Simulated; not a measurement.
# Pb2Pt4O8, r2SCAN: a self-consistent calculation at fixed positions

Program: an electronic-structure code (development build), plane waves with its own PAW datasets. The cell is strained, with displaced atoms. It was generated, and needn't be a real material.

## Input

Lengths are in Å, energies in eV and positions fractional. Keys for the starting density, mixing and convergence are left out.

```yaml
crystal:
  lattice:
    - [6.021593, 0.041693, 0.006919]
    - [-2.751082, 6.154428, -0.071282]
    - [-1.766586, -1.72125, 4.996321]
  atoms:
    - { symbol: Pb, position: [0.762949, 0.856173, 0.158258] }
    - { symbol: Pb, position: [0.264776, 0.14144, 0.858004] }
    - { symbol: Pt, position: [0.988158, 0.493173, 0.477134] }
    - { symbol: Pt, position: [0.486873, 0.004793, 0.521595] }
    - { symbol: Pt, position: [0.01452, 0.531858, 0.014469] }
    - { symbol: Pt, position: [0.506311, 0.511124, 0.507723] }
    - { symbol: O, position: [0.581864, 0.269846, 0.353384] }
    - { symbol: O, position: [0.410275, 0.719685, 0.61798] }
    - { symbol: O, position: [0.362499, 0.489545, 0.084456] }
    - { symbol: O, position: [0.682194, 0.530382, 0.923501] }
    - { symbol: O, position: [0.167804, 0.877222, 0.169408] }
    - { symbol: O, position: [0.866186, 0.179995, 0.874069] }
    - { symbol: O, position: [0.111546, 0.253361, 0.493221] }
    - { symbol: O, position: [0.880454, 0.725448, 0.517941] }
kpoints:
  mp_grid: { grid: [4, 3, 4], shift: [0.5, 0.5, 0.0] }
magnetization:
  spin_polarized: false
scf:
  occupations: { method: fermi_dirac }
  lower_state_search: "off"
hamiltonian:
  pseudopotentials: { kind: paw }
  xc: r2scan
basis:
  ecutwfc: 500
```

## Result

- Free energy: -78525.4780 eV per cell, -5608.9627 eV per atom (its zero depends on the PAW datasets)
- Energy extrapolated to zero smearing: -78525.3932 eV per cell
- Valence electrons: 148
- k-points at the start of the run: 24
- Spin: not polarised

Electrons near each atom are the smooth valence density's integral over a sphere (radii in Å: Pb 1.40, Pt 1.40, O 0.95). The spheres may overlap, only waves up to 11 Å⁻¹ are summed, and the values aren't ionic charges.

| Atom | Electrons |
|---|---|
| Pb 1 | 11.96 |
| Pb 2 | 11.91 |
| Pt 3 | 17.23 |
| Pt 4 | 17.11 |
| Pt 5 | 17.26 |
| Pt 6 | 17.40 |
| O 7 | 5.69 |
| O 8 | 5.83 |
| O 9 | 5.62 |
| O 10 | 5.74 |
| O 11 | 5.68 |
| O 12 | 5.57 |
| O 13 | 5.62 |
| O 14 | 5.70 |

Long-wave Fourier components of the smooth valence density, as the integral over the cell of the density times exp(-iG·r), in electrons:

| h k l | d, Å | Re | Im |
|---|---|---|---|
| 0 1 0 | 5.819 | -23.5 | 2.44 |
| 1 -1 0 | 5.250 | -6.99 | -5.90 |
| 1 0 0 | 4.994 | -0.66 | -0.77 |
| 0 0 1 | 4.979 | -18.5 | -2.77 |
| 1 0 -1 | 4.646 | 16.0 | 4.62 |
| 0 1 -1 | 4.622 | -6.68 | -1.88 |
| 1 -1 -1 | 3.906 | 8.94 | -1.53 |
| 1 1 -1 | 3.407 | -13.0 | 5.99 |
| 1 -1 1 | 3.377 | 6.58 | -0.81 |
| 1 -2 0 | 3.306 | 1.13 | -2.66 |
| 0 1 1 | 3.281 | 11.0 | 2.52 |
| 1 1 0 | 3.116 | -22.3 | -2.60 |
| 0 2 -1 | 2.983 | -25.2 | -0.79 |
| 1 0 1 | 2.955 | 24.1 | -4.40 |

This state isn't known to be the ground state.
